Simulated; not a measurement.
# F4K2Ag, PBE: a self-consistent calculation at fixed positions

Program: an electronic-structure code (development build), plane waves with its own PAW datasets. The cell is a known structure type with other elements put in, then strained and with its atoms displaced. It was generated, and needn't be a real material.

## Input

Lengths are in Å, energies in eV and positions fractional. Keys for the starting density, mixing and convergence are left out.

```yaml
crystal:
  lattice:
    - [0.026895, 4.398774, 0.058995]
    - [4.326706, 0.026895, 0.105133]
    - [2.01395, 2.121452, -6.551917]
  atoms:
    - { symbol: F, position: [0.156733, 0.149956, 0.700676] }
    - { symbol: F, position: [0.854805, 0.866469, 0.291874] }
    - { symbol: K, position: [0.347775, 0.357345, 0.285156] }
    - { symbol: K, position: [0.649253, 0.625269, 0.714561] }
    - { symbol: F, position: [0.502293, 0.989535, 0.997414] }
    - { symbol: F, position: [0.005394, 0.500863, 0.990832] }
    - { symbol: Ag, position: [0.999402, 0.990747, 0.006487] }
kpoints:
  mp_grid: { grid: [4, 4, 3], shift: [0.5, 0.0, 0.5] }
magnetization:
  spin_polarized: false
scf:
  occupations: { method: fermi_dirac }
  lower_state_search: "off"
hamiltonian:
  pseudopotentials: { kind: paw }
  xc: pbe
basis:
  ecutwfc: 420
```

## Result

- Free energy: -13902.3712 eV per cell, -1986.0530 eV per atom (its zero depends on the PAW datasets)
- Energy extrapolated to zero smearing: -13902.3292 eV per cell
- Valence electrons: 65
- k-points at the start of the run: 24
- Spin: not polarised

Electrons near each atom are the smooth valence density's integral over a sphere (radii in Å: F 0.96, K 1.40, Ag 1.40). The spheres may overlap, only waves up to 11 Å⁻¹ are summed, and the values aren't ionic charges.

| Atom | Electrons |
|---|---|
| F 1 | 6.69 |
| F 2 | 6.73 |
| K 3 | 7.81 |
| K 4 | 7.81 |
| F 5 | 6.69 |
| F 6 | 6.69 |
| Ag 7 | 18.41 |

Long-wave Fourier components of the smooth valence density, as its integral over the cell times exp(-iG·r), in electrons:

| h k l | d, Å | Re | Im |
|---|---|---|---|
| 0 0 1 | 6.626 | 23.6 | -0.25 |
| 1 0 0 | 4.207 | 14.9 | -0.42 |
| 0 1 0 | 4.170 | 14.4 | 0.43 |
| 1 0 1 | 4.141 | 14.2 | -0.59 |
| 0 1 1 | 4.052 | 14.6 | -0.16 |
| 0 0 2 | 3.313 | 5.21 | -0.74 |
| 0 1 -1 | 3.167 | 11.7 | 3.22 |
| 1 0 -1 | 3.159 | 12.0 | 0.96 |
| 1 1 1 | 3.100 | 23.2 | -0.26 |
| 1 0 2 | 3.076 | 11.3 | -0.65 |
| 1 -1 0 | 3.065 | 23.0 | -0.38 |
| 0 1 2 | 3.017 | 11.4 | 0.22 |
| 1 1 0 | 2.868 | -3.64 | 0.80 |
| 1 -1 1 | 2.799 | -2.30 | -0.99 |

This state isn't known to be the ground state.
